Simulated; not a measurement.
# Si2EuRh3, r2SCAN: a self-consistent calculation at fixed positions

Program: an electronic-structure code (development build), plane waves with its own PAW datasets. The cell is a known structure type with other elements put in, then strained and with its atoms displaced. It was generated, and needn't be a real material.

## Input

Lengths are in Å, energies in eV and positions fractional. Keys for the starting density, mixing and convergence are left out.

```yaml
crystal:
  lattice:
    - [6.026254, 0.062577, -0.038649]
    - [-2.958934, 5.250727, 0.131386]
    - [-0.020053, 0.067136, 3.163433]
  atoms:
    - { symbol: Si, position: [0.349583, 0.67536, 0.007417] }
    - { symbol: Si, position: [0.671822, 0.338505, 0.012242] }
    - { symbol: Eu, position: [0.998568, 0.995015, 0.977089] }
    - { symbol: Rh, position: [0.501078, 0.996844, 0.481622] }
    - { symbol: Rh, position: [0.490957, 0.491341, 0.514268] }
    - { symbol: Rh, position: [0.018358, 0.507439, 0.510332] }
kpoints:
  mp_grid: { grid: [4, 4, 6], shift: [0.5, 0.0, 0.5] }
magnetization:
  spin_polarized: true
scf:
  occupations: { method: methfessel_paxton, width: 0.021 }
hamiltonian:
  pseudopotentials: { kind: paw }
  xc: r2scan
basis:
  ecutwfc: 500
```

## Result

- Free energy: -29308.9448 eV per cell, -4884.8241 eV per atom (its zero depends on the PAW datasets)
- Energy extrapolated to zero smearing: -29308.9448 eV per cell
- Valence electrons: 76
- k-points at the start of the run: 48
- Spin: collinear
- Total spin moment of the cell: about 7.0 μB

Electrons near each atom are the smooth valence density's integral over a sphere (radii in Å: Si 1.40, Eu 1.40, Rh 1.40). The spheres may overlap, only waves up to 11 Å⁻¹ are summed, and the values aren't ionic charges. The spin moments are the program's own, from other spheres that don't overlap.

| Atom | Electrons | Spin moment, μB |
|---|---|---|
| Si 1 | 4.27 | -0.01 |
| Si 2 | 4.02 | -0.01 |
| Eu 3 | 14.81 | 6.86 |
| Rh 4 | 16.61 | -0.04 |
| Rh 5 | 16.66 | -0.04 |
| Rh 6 | 16.54 | -0.04 |

Long-wave Fourier components of the smooth valence density, as its integral over the cell times exp(-iG·r), in electrons:

| h k l | d, Å | Re | Im |
|---|---|---|---|
| 1 0 0 | 5.281 | -3.73 | -2.10 |
| 0 1 0 | 5.278 | -3.41 | 0.73 |
| 1 -1 0 | 5.186 | -3.33 | 1.18 |
| 0 0 1 | 3.161 | -20.9 | 1.73 |
| 1 1 0 | 3.067 | 1.11 | 2.98 |
| 2 -1 0 | 3.012 | 1.14 | 0.66 |
| 1 -2 0 | 3.011 | 0.94 | 0.36 |
| 0 1 1 | 2.764 | 18.1 | -1.18 |
| 1 -1 -1 | 2.739 | 17.9 | -3.88 |
| 1 0 1 | 2.724 | 17.9 | 3.98 |
| 1 0 -1 | 2.701 | 17.5 | -0.50 |
| 0 1 -1 | 2.662 | 17.5 | 1.50 |
| 1 -1 1 | 2.661 | 17.5 | 1.56 |
| 2 0 0 | 2.640 | 36.2 | -1.00 |

This state isn't known to be the ground state.
